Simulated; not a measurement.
# PFPt, a composed functional with spin-orbit coupling: a self-consistent calculation at fixed positions

Program: an electronic-structure code (development build), plane waves with its own PAW datasets. The cell is a known structure type with other elements put in, then strained and with its atoms displaced. It was generated, and needn't be a real material.

## Input

Lengths are in Å, energies in eV and positions fractional. Keys for the starting density, mixing and convergence are left out.

```yaml
crystal:
  lattice:
    - [0.064371, 2.87197, 2.700134]
    - [2.804783, -0.042226, 2.806731]
    - [2.808311, 2.982096, -0.045754]
  atoms:
    - { symbol: P, position: [0.492194, 0.504582, 0.49303] }
    - { symbol: F, position: [0.991562, 0.019117, 0.994926] }
    - { symbol: Pt, position: [0.244617, 0.276527, 0.243053] }
kpoints:
  mp_grid: { grid: [3, 3, 3], shift: [0, 0, 0] }
magnetization:
  noncollinear: true
  spin_orbit: true
scf:
  occupations: { method: fermi_dirac }
hamiltonian:
  pseudopotentials: { kind: paw_fr }
  xc: { exchange: pbesol, correlation: pbesol, exx: { coeff: 0.276 } }
basis:
  ecutwfc: 420
```

## Result

The hybrid ran on the mesh above. Its free energy and density were then corrected to a 6×5×5 mesh, by adding the change that a PBEsol run showed between the two meshes.

- Free energy: -13981.4526 eV per cell, -4660.4842 eV per atom (its zero depends on the PAW datasets)
- Valence electrons: 30
- k-points at the start of the run: 14
- Spin: spinor wavefunctions, with every site's spin moment under 0.01 μB

Electrons near each atom are the smooth valence density's integral over a sphere (radii in Å: P 1.39, F 0.96, Pt 1.40). The spheres may overlap, only waves up to 11 Å⁻¹ are summed, and the values aren't ionic charges.

| Atom | Electrons |
|---|---|
| P 1 | 4.51 |
| F 2 | 6.67 |
| Pt 3 | 16.96 |

Long-wave Fourier components of the smooth valence density, as its integral over the cell times exp(-iG·r), in electrons:

| h k l | d, Å | Re | Im |
|---|---|---|---|
| 0 0 1 | 3.323 | 4.18 | -11.7 |
| 0 1 0 | 3.322 | 1.68 | -12.2 |
| 1 1 1 | 3.259 | 4.75 | 11.2 |
| 1 0 0 | 3.160 | 4.16 | -11.1 |
| 1 0 1 | 2.944 | -3.62 | -0.23 |
| 0 1 1 | 2.773 | -3.33 | 0.82 |
| 1 1 0 | 2.773 | -3.30 | 0.98 |
| 0 1 -1 | 2.075 | 11.1 | -2.07 |
| 1 1 2 | 2.044 | 11.0 | -0.28 |
| 1 -1 0 | 1.994 | 10.4 | 1.98 |
| 1 2 1 | 1.984 | 10.2 | -2.19 |
| 2 1 1 | 1.967 | 10.3 | -0.24 |
| 1 0 -1 | 1.939 | 10.1 | 0.03 |
| 1 0 2 | 1.791 | 2.84 | 5.46 |

This state isn't known to be the ground state.
